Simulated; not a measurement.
# Ga2Hf4, PBE: a self-consistent calculation at fixed positions

Program: an electronic-structure code (development build), plane waves with its own PAW datasets. The cell is strained, with displaced atoms. It was generated, and needn't be a real material.

## Input

Lengths are in Å, energies in eV and positions fractional. Keys for the starting density, mixing and convergence are left out.

```yaml
crystal:
  lattice:
    - [0.038433, -0.073902, 5.362416]
    - [3.693463, -3.462342, 2.752187]
    - [3.35152, 3.158832, -2.703619]
  atoms:
    - { symbol: Ga, position: [0.28044, 0.989271, 0.03386] }
    - { symbol: Ga, position: [0.774952, 0.994848, 0.012548] }
    - { symbol: Hf, position: [0.655804, 0.526658, 0.803066] }
    - { symbol: Hf, position: [0.136859, 0.191197, 0.521002] }
    - { symbol: Hf, position: [0.371145, 0.500354, 0.192447] }
    - { symbol: Hf, position: [0.843573, 0.834873, 0.503729] }
kpoints:
  mp_grid: { grid: [5, 4, 4], shift: [0.0, 0.5, 0.0] }
magnetization:
  spin_polarized: false
scf:
  occupations: { method: fermi_dirac }
  lower_state_search: "off"
hamiltonian:
  pseudopotentials: { kind: paw }
  xc: pbe
basis:
  ecutwfc: 420
```

## Result

- Free energy: -70453.1901 eV per cell, -11742.1983 eV per atom (its zero depends on the PAW datasets)
- Energy extrapolated to zero smearing: -70453.0926 eV per cell
- Valence electrons: 130
- k-points at the start of the run: 40
- Spin: not polarised

Electrons near each atom are the smooth valence density's integral over a sphere (radii in Å: Ga 1.40, Hf 1.40). The spheres may overlap, only waves up to 11 Å⁻¹ are summed, and the values aren't ionic charges.

| Atom | Electrons |
|---|---|
| Ga 1 | 12.45 |
| Ga 2 | 12.41 |
| Hf 3 | 23.90 |
| Hf 4 | 23.87 |
| Hf 5 | 23.92 |
| Hf 6 | 23.94 |

Long-wave Fourier components of the smooth valence density, as its integral over the cell times exp(-iG·r), in electrons:

| h k l | d, Å | Re | Im |
|---|---|---|---|
| 0 1 0 | 5.008 | -2.25 | 3.30 |
| 0 0 1 | 4.582 | -6.57 | 0.34 |
| 1 1 0 | 4.286 | 4.15 | -3.58 |
| 1 0 -1 | 4.236 | -4.10 | -5.97 |
| 1 1 -1 | 4.199 | -5.86 | 5.47 |
| 1 0 0 | 4.088 | -1.19 | 3.80 |
| 0 1 1 | 3.511 | -10.8 | 1.58 |
| 0 1 -1 | 3.263 | -8.63 | 4.75 |
| 1 2 0 | 2.787 | -48.0 | 7.37 |
| 1 -1 -1 | 2.727 | -44.5 | -6.70 |
| 1 2 -1 | 2.697 | 53.8 | -6.26 |
| 2 1 -1 | 2.680 | 44.7 | -2.16 |
| 1 -1 0 | 2.626 | 51.6 | 4.52 |
| 1 0 -2 | 2.609 | 53.4 | 1.41 |

This state isn't known to be the ground state.
